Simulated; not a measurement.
# Cd2Br6Cs2, r2SCAN: a self-consistent calculation at fixed positions

Program: an electronic-structure code (development build), plane waves with its own PAW datasets. The cell is strained, with displaced atoms. It was generated, and needn't be a real material.

## Input

Lengths are in Å, energies in eV and positions fractional. Keys for the starting density, mixing and convergence are left out.

```yaml
crystal:
  lattice:
    - [3.391573, 5.940587, 0.069946]
    - [-3.252053, 5.860035, 0.097002]
    - [-0.023253, 0.08284, 5.879699]
  atoms:
    - { symbol: Cd, position: [0.966798, 0.005513, 0.986824] }
    - { symbol: Cd, position: [0.991905, 0.006318, 0.486422] }
    - { symbol: Br, position: [0.205171, 0.600173, 0.245629] }
    - { symbol: Br, position: [0.371546, 0.821751, 0.774819] }
    - { symbol: Br, position: [0.206921, 0.164511, 0.247451] }
    - { symbol: Br, position: [0.785351, 0.391863, 0.781359] }
    - { symbol: Br, position: [0.630268, 0.168089, 0.259962] }
    - { symbol: Br, position: [0.840158, 0.789397, 0.745626] }
    - { symbol: Cs, position: [0.660702, 0.664685, 0.269121] }
    - { symbol: Cs, position: [0.312539, 0.366081, 0.730112] }
kpoints:
  mp_grid: { grid: [3, 3, 3], shift: [0.5, 0.0, 0.0] }
magnetization:
  spin_polarized: false
scf:
  occupations: { method: gaussian, width: 0.0497 }
  lower_state_search: "off"
hamiltonian:
  pseudopotentials: { kind: paw }
  xc: r2scan
basis:
  ecutwfc: 500
```

## Result

- Free energy: -44673.7838 eV per cell, -4467.3784 eV per atom (its zero depends on the PAW datasets)
- Energy extrapolated to zero smearing: -44673.7838 eV per cell
- Valence electrons: 100
- k-points at the start of the run: 14
- Spin: not polarised

Electrons near each atom are the smooth valence density's integral over a sphere (radii in Å: Cd 1.40, Br 1.40, Cs 1.40). The spheres may overlap, only waves up to 11 Å⁻¹ are summed, and the values aren't ionic charges.

| Atom | Electrons |
|---|---|
| Cd 1 | 18.92 |
| Cd 2 | 18.83 |
| Br 3 | 6.29 |
| Br 4 | 6.27 |
| Br 5 | 6.28 |
| Br 6 | 6.32 |
| Br 7 | 6.35 |
| Br 8 | 6.34 |
| Cs 9 | 6.77 |
| Cs 10 | 6.79 |

Long-wave Fourier components of the smooth valence density, as the integral over the cell of the density times exp(-iG·r), in electrons:

| h k l | d, Å | Re | Im |
|---|---|---|---|
| 1 1 0 | 5.897 | 29.6 | 3.65 |
| 0 0 1 | 5.878 | 0.12 | -0.21 |
| 1 0 0 | 5.848 | 28.6 | 3.41 |
| 0 1 0 | 5.729 | 28.1 | 0.01 |
| 1 1 1 | 4.223 | 2.01 | 1.50 |
| 1 0 1 | 4.159 | -1.57 | 3.92 |
| 0 1 1 | 4.146 | -2.61 | -1.77 |
| 1 0 -1 | 4.132 | 1.84 | 0.89 |
| 1 1 -1 | 4.105 | -0.11 | 0.12 |
| 0 1 -1 | 4.060 | 2.77 | 2.20 |
| 2 1 0 | 3.420 | 29.2 | 8.39 |
| 1 2 0 | 3.348 | 29.9 | -0.22 |
| 1 -1 0 | 3.321 | 29.5 | 4.32 |
| 2 1 1 | 2.982 | -2.80 | 3.98 |

This state isn't known to be the ground state.
